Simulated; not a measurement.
# Pb2I2F2, PBEsol with spin-orbit coupling: a self-consistent calculation at fixed positions

Program: an electronic-structure code (development build), plane waves with its own PAW datasets. The cell matches entry 2200401 of the Crystallography Open Database, at 1.010 times its volume per atom.

## Input

Lengths are in Å, energies in eV and positions fractional. Keys for the starting density, mixing and convergence are left out.

```yaml
crystal:
  lattice:
    - [4.251865, 0.0, 0.0]
    - [0.0, 4.251865, 0.0]
    - [0.0, 0.0, 8.83004]
  atoms:
    - { symbol: Pb, position: [0.25, 0.25, 0.16392] }
    - { symbol: Pb, position: [0.75, 0.75, 0.83608] }
    - { symbol: I, position: [0.25, 0.25, 0.66297] }
    - { symbol: I, position: [0.75, 0.75, 0.33703] }
    - { symbol: F, position: [0.75, 0.25, 0.0] }
    - { symbol: F, position: [0.25, 0.75, 0.0] }
kpoints:
  mp_grid: { grid: [4, 4, 2], shift: [0.0, 0.0, 0.0] }
magnetization:
  noncollinear: true
  spin_orbit: true
scf:
  occupations: { method: fermi_dirac }
hamiltonian:
  pseudopotentials: { kind: paw_fr }
  xc: pbesol
basis:
  ecutwfc: 420
```

## Result

- Free energy: -40059.5411 eV per cell, -6676.5902 eV per atom (its zero depends on the PAW datasets)
- Energy extrapolated to zero smearing: -40059.5410 eV per cell
- Valence electrons: 76
- k-points at the start of the run: 12
- Spin: spinor wavefunctions, with every site's spin moment under 0.01 μB

Electrons near each atom are the smooth valence density's integral over a sphere (radii in Å: Pb 1.40, I 1.40, F 0.96). The spheres may overlap, only waves up to 11 Å⁻¹ are summed, and the values aren't ionic charges.

| Atom | Electrons |
|---|---|
| Pb 1 | 11.77 |
| Pb 2 | 11.77 |
| I 3 | 15.07 |
| I 4 | 15.07 |
| F 5 | 6.64 |
| F 6 | 6.64 |

Long-wave Fourier components of the smooth valence density, as its integral over the cell times exp(-iG·r), in electrons:

| h k l | d, Å | Re | Im |
|---|---|---|---|
| 0 0 1 | 8.830 | 10.2 | 0.00 |
| 0 0 2 | 4.415 | -8.90 | 0.00 |
| 0 1 1 | 3.831 | 5.08 | 0.00 |
| 0 1 -1 | 3.831 | -5.08 | 0.00 |
| 1 0 1 | 3.831 | 5.08 | 0.00 |
| 1 0 -1 | 3.831 | -5.08 | 0.00 |
| 0 1 2 | 3.063 | -31.7 | 0.00 |
| 0 1 -2 | 3.063 | 31.7 | 0.00 |
| 1 0 2 | 3.063 | -31.7 | 0.00 |
| 1 0 -2 | 3.063 | 31.7 | 0.00 |
| 1 1 0 | 3.006 | -24.1 | 0.00 |
| 1 -1 0 | 3.006 | 24.1 | 0.00 |
| 0 0 3 | 2.943 | 16.0 | 0.00 |
| 1 1 1 | 2.846 | 13.4 | 0.00 |

This state isn't known to be the ground state.
